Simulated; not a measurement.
# Tl3Sc, a composed functional: a self-consistent calculation at fixed positions

Program: an electronic-structure code (development build), plane waves with its own PAW datasets. The cell is disordered. It was generated, and needn't be a real material.

## Input

Lengths are in Å, energies in eV and positions fractional. Keys for the starting density, mixing and convergence are left out.

```yaml
crystal:
  lattice:
    - [4.515352, -0.253533, 0.107131]
    - [0.174038, 4.603147, 0.446667]
    - [0.261914, -0.043787, 5.05035]
  atoms:
    - { symbol: Tl, position: [0.195923, 0.799816, 0.182284] }
    - { symbol: Tl, position: [0.164213, 0.278321, 0.560664] }
    - { symbol: Tl, position: [0.732258, 0.805562, 0.732544] }
    - { symbol: Sc, position: [0.699422, 0.265921, 0.142943] }
kpoints:
  mp_grid: { grid: [4, 4, 4], shift: [0.5, 0.0, 0.5] }
magnetization:
  spin_polarized: false
scf:
  occupations: { method: methfessel_paxton, width: 0.0426 }
  lower_state_search: "off"
hamiltonian:
  pseudopotentials: { kind: paw }
  xc: { exchange: rpbe, correlation: pbe }
basis:
  ecutwfc: 420
```

## Result

- Free energy: -36516.9225 eV per cell, -9129.2306 eV per atom (its zero depends on the PAW datasets)
- Energy extrapolated to zero smearing: -36516.9223 eV per cell
- Valence electrons: 50
- k-points at the start of the run: 32
- Spin: not polarised

Electrons near each atom are the smooth valence density's integral over a sphere (radii in Å: Tl 1.40, Sc 1.40). The spheres may overlap, only waves up to 11 Å⁻¹ are summed, and the values aren't ionic charges.

| Atom | Electrons |
|---|---|
| Tl 1 | 11.38 |
| Tl 2 | 11.37 |
| Tl 3 | 11.34 |
| Sc 4 | 9.38 |

Long-wave Fourier components of the smooth valence density, as its integral over the cell times exp(-iG·r), in electrons:

| h k l | d, Å | Re | Im |
|---|---|---|---|
| 0 0 1 | 5.022 | -0.93 | -2.16 |
| 0 1 0 | 4.608 | 3.76 | 0.53 |
| 1 0 0 | 4.510 | 4.46 | 0.07 |
| 0 1 1 | 3.561 | -1.45 | 5.86 |
| 1 0 1 | 3.493 | -11.0 | 6.47 |
| 1 -1 0 | 3.260 | 0.36 | 1.03 |
| 0 1 -1 | 3.251 | 4.40 | 4.50 |
| 1 0 -1 | 3.233 | 2.80 | 6.18 |
| 1 1 0 | 3.187 | -0.35 | 0.73 |
| 1 1 1 | 2.847 | 13.2 | -16.2 |
| 1 -1 -1 | 2.745 | -0.76 | -23.0 |
| 1 -1 1 | 2.724 | -19.7 | 8.72 |
| 1 1 -1 | 2.558 | 10.7 | 19.2 |
| 0 0 2 | 2.511 | -6.28 | -14.4 |

This state isn't known to be the ground state.
